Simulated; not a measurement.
# As2Cu2Ga2, ωPBEh: a self-consistent calculation at fixed positions

Program: an electronic-structure code (development build), plane waves with its own PAW datasets. The cell is a known structure type with other elements put in, at an estimated volume. It was generated, and needn't be a real material.

## Input

Lengths are in Å, energies in eV and positions fractional. Keys for the starting density, mixing and convergence are left out.

```yaml
crystal:
  lattice:
    - [4.061321, 0.0, 0.0]
    - [-2.03066, 3.517211, 0.0]
    - [0.0, 0.0, 7.832107]
  atoms:
    - { symbol: As, position: [0.3333, 0.6667, 0.25] }
    - { symbol: As, position: [0.6666, 0.3333, 0.75] }
    - { symbol: Cu, position: [0.3333, 0.6667, 0.75] }
    - { symbol: Cu, position: [0.6666, 0.3333, 0.25] }
    - { symbol: Ga, position: [0.0, 0.0, 0.0] }
    - { symbol: Ga, position: [0.0, 0.0, 0.5] }
kpoints:
  mp_grid: { grid: [3, 3, 1], shift: [0, 0, 0] }
magnetization:
  spin_polarized: false
scf:
  occupations: { method: gaussian, width: 0.2322 }
hamiltonian:
  pseudopotentials: { kind: paw }
  xc: wpbeh
basis:
  ecutwfc: 420
```

## Result

The hybrid ran on the mesh above. Its free energy and density were then corrected to a 5×5×3 mesh, by adding the change that a PBE run showed between the two meshes.

- Free energy: -30529.2661 eV per cell, -5088.2110 eV per atom (its zero depends on the PAW datasets)
- Valence electrons: 94
- k-points at the start of the run: 4
- Spin: not polarised

Electrons near each atom are the smooth valence density's integral over a sphere (radii in Å: As 1.40, Cu 1.40, Ga 1.40). The spheres may overlap, only waves up to 11 Å⁻¹ are summed, and the values aren't ionic charges.

| Atom | Electrons |
|---|---|
| As 1 | 14.05 |
| As 2 | 14.05 |
| Cu 3 | 18.70 |
| Cu 4 | 18.70 |
| Ga 5 | 11.59 |
| Ga 6 | 11.59 |

Long-wave Fourier components of the smooth valence density, as its integral over the cell times exp(-iG·r), in electrons:

| h k l | d, Å | Re | Im |
|---|---|---|---|
| 0 0 2 | 3.916 | -35.0 | 0.00 |
| 0 1 0 | 3.517 | -7.06 | 0.00 |
| 1 -1 0 | 3.517 | -7.08 | -0.01 |
| 1 0 0 | 3.517 | -7.08 | -0.01 |
| 0 1 1 | 3.208 | -7.88 | 0.00 |
| 0 1 -1 | 3.208 | 7.88 | 0.00 |
| 1 -1 1 | 3.208 | -7.88 | 0.00 |
| 1 -1 -1 | 3.208 | 7.88 | 0.00 |
| 1 0 1 | 3.208 | 7.88 | 0.00 |
| 1 0 -1 | 3.208 | -7.88 | 0.00 |
| 0 1 2 | 2.617 | 39.5 | 0.00 |
| 0 1 -2 | 2.617 | 39.5 | 0.00 |
| 1 0 2 | 2.617 | 39.4 | 0.01 |
| 1 0 -2 | 2.617 | 39.4 | 0.01 |

This state isn't known to be the ground state.
